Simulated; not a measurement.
# VOCl4, PBE +U: a self-consistent calculation at fixed positions

Program: an electronic-structure code (development build), plane waves with its own PAW datasets. The cell is a known structure type with other elements put in, then strained and with its atoms displaced. It was generated, and needn't be a real material.

## Input

Lengths are in Å, energies in eV and positions fractional. Keys for the starting density, mixing and convergence are left out.

```yaml
crystal:
  lattice:
    - [-0.000473, 0.004751, 4.001313]
    - [4.279088, -4.260501, 1.995113]
    - [4.242328, 4.223268, -1.996116]
  atoms:
    - { symbol: V, position: [0.005026, 0.012269, 0.995745], spin: 2.0 }
    - { symbol: O, position: [0.56352, 0.9938, 0.998382] }
    - { symbol: Cl, position: [0.362499, 0.8008, 0.297183] }
    - { symbol: Cl, position: [0.135844, 0.666915, 0.820798] }
    - { symbol: Cl, position: [0.791977, 0.210354, 0.642532] }
    - { symbol: Cl, position: [0.021449, 0.307123, 0.184024] }
kpoints:
  mp_grid: { grid: [5, 3, 3], shift: [0.0, 0.0, 0.5] }
magnetization:
  spin_polarized: true
scf:
  occupations: { method: fermi_dirac, width: 0.0261 }
hamiltonian:
  pseudopotentials: { kind: paw }
  xc: pbe
  hubbard:
    projectors: all-electron-ortho-atomic
    sites: [{ species: V, l: d, u: 3.28, j: 0.42 }]
basis:
  ecutwfc: 420
```

## Result

- Free energy: -7797.5518 eV per cell, -1299.5920 eV per atom (its zero depends on the PAW datasets)
- Energy extrapolated to zero smearing: -7797.5448 eV per cell
- Valence electrons: 47
- k-points at the start of the run: 23
- Spin: collinear
- Total spin moment of the cell: about -1.0 μB

Electrons near each atom are the smooth valence density's integral over a sphere (radii in Å: V 1.40, O 0.95, Cl 1.28). The spheres may overlap, only waves up to 11 Å⁻¹ are summed, and the values aren't ionic charges. The spin moments are the program's own, from other spheres that don't overlap.

| Atom | Electrons | Spin moment, μB |
|---|---|---|
| V 1 | 12.71 | 0.27 |
| O 2 | 5.52 | -0.22 |
| Cl 3 | 6.11 | -0.24 |
| Cl 4 | 6.06 | -0.30 |
| Cl 5 | 6.06 | -0.22 |
| Cl 6 | 6.19 | -0.09 |

Eigenvalues of the Hubbard occupation matrices (spin up; spin down):

- V 1 3d: 0.28 0.36 0.38 0.41 0.45; 0.20 0.25 0.27 0.34 0.41

Long-wave Fourier components of the smooth valence density, as its integral over the cell times exp(-iG·r), in electrons:

| h k l | d, Å | Re | Im |
|---|---|---|---|
| 0 1 0 | 6.040 | 15.1 | -1.20 |
| 0 0 1 | 5.988 | 16.2 | -0.70 |
| 0 1 1 | 4.261 | 12.2 | 0.17 |
| 0 1 -1 | 4.244 | 11.8 | 1.94 |
| 1 0 0 | 3.623 | 10.1 | -1.28 |
| 1 0 -1 | 3.622 | 11.7 | -3.96 |
| 1 1 0 | 3.622 | 10.4 | -2.70 |
| 1 1 -1 | 3.616 | 11.5 | -2.46 |
| 0 2 0 | 3.020 | 2.09 | -1.24 |
| 0 0 2 | 2.994 | 4.30 | -0.87 |
| 1 -1 -1 | 2.765 | 1.64 | 3.12 |
| 1 -1 0 | 2.763 | -5.14 | 7.11 |
| 1 2 0 | 2.762 | 2.20 | -0.61 |
| 1 2 -1 | 2.757 | -5.29 | 5.13 |

This state isn't known to be the ground state.
